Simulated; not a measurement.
# Ir2Sn2, r2SCAN +U with spin-orbit coupling: a self-consistent calculation at fixed positions

Program: an electronic-structure code (development build), plane waves with its own PAW datasets. The cell is a known structure type with other elements put in, at an estimated volume. It was generated, and needn't be a real material.

## Input

Lengths are in Å, energies in eV and positions fractional. Keys for the starting density, mixing and convergence are left out.

```yaml
crystal:
  lattice:
    - [1.992843, 3.4517, 0.0]
    - [-1.992843, 3.4517, 0.0]
    - [0.0, 0.0, 5.291675]
  atoms:
    - { symbol: Ir, position: [0.0, 0.0, 0.0], spin: 1, spin_axis: [0.0, 0.0, 1.0] }
    - { symbol: Ir, position: [0.0, 0.0, 0.5], spin: -1, spin_axis: [0.0, 0.0, 1.0] }
    - { symbol: Sn, position: [0.3333, 0.3334, 0.25] }
    - { symbol: Sn, position: [0.6666, 0.6667, 0.75] }
kpoints:
  mp_grid: { grid: [5, 5, 4], shift: [0.0, 0.0, 0.0] }
magnetization:
  noncollinear: true
  spin_orbit: true
scf:
  occupations: { method: fermi_dirac }
hamiltonian:
  pseudopotentials: { kind: paw_fr }
  xc: r2scan
  hubbard:
    projectors: all-electron-ortho-atomic
    sites: [{ species: Ir, l: d, u_eff: 1.69 }]
basis:
  ecutwfc: 500
```

## Result

- Free energy: -35902.9692 eV per cell, -8975.7423 eV per atom (its zero depends on the PAW datasets)
- Energy extrapolated to zero smearing: -35902.9336 eV per cell
- Valence electrons: 62
- k-points at the start of the run: 36
- Spin: spinor wavefunctions, with every site's spin moment under 0.01 μB

Electrons near each atom are the smooth valence density's integral over a sphere (radii in Å: Ir 1.40, Sn 1.40). The spheres may overlap, only waves up to 11 Å⁻¹ are summed, and the values aren't ionic charges.

| Atom | Electrons |
|---|---|
| Ir 1 | 16.38 |
| Ir 2 | 16.38 |
| Sn 3 | 12.54 |
| Sn 4 | 12.54 |

Eigenvalues of the Hubbard occupation matrices (spin and orbital together):

- Ir 1 5d: 0.74 0.74 0.75 0.75 0.81 0.81 0.92 0.92 0.92 0.92
- Ir 2 5d: 0.74 0.74 0.75 0.75 0.81 0.81 0.92 0.92 0.92 0.92

Long-wave Fourier components of the smooth valence density, as its integral over the cell times exp(-iG·r), in electrons:

| h k l | d, Å | Re | Im |
|---|---|---|---|
| 0 1 0 | 3.452 | 13.6 | 0.00 |
| 1 0 0 | 3.452 | 13.6 | 0.00 |
| 1 1 0 | 3.452 | 13.6 | 0.00 |
| 0 1 1 | 2.891 | -13.6 | 0.00 |
| 0 1 -1 | 2.891 | 13.6 | 0.00 |
| 1 0 1 | 2.891 | -13.6 | 0.00 |
| 1 0 -1 | 2.891 | 13.6 | 0.00 |
| 1 1 1 | 2.891 | 13.6 | 0.00 |
| 1 1 -1 | 2.891 | -13.6 | 0.00 |
| 0 0 2 | 2.646 | 2.94 | 0.00 |
| 0 1 2 | 2.100 | 18.0 | 0.00 |
| 0 1 -2 | 2.100 | 18.0 | 0.00 |
| 1 0 2 | 2.100 | 18.0 | 0.00 |
| 1 0 -2 | 2.100 | 18.0 | 0.00 |

This state isn't known to be the ground state.
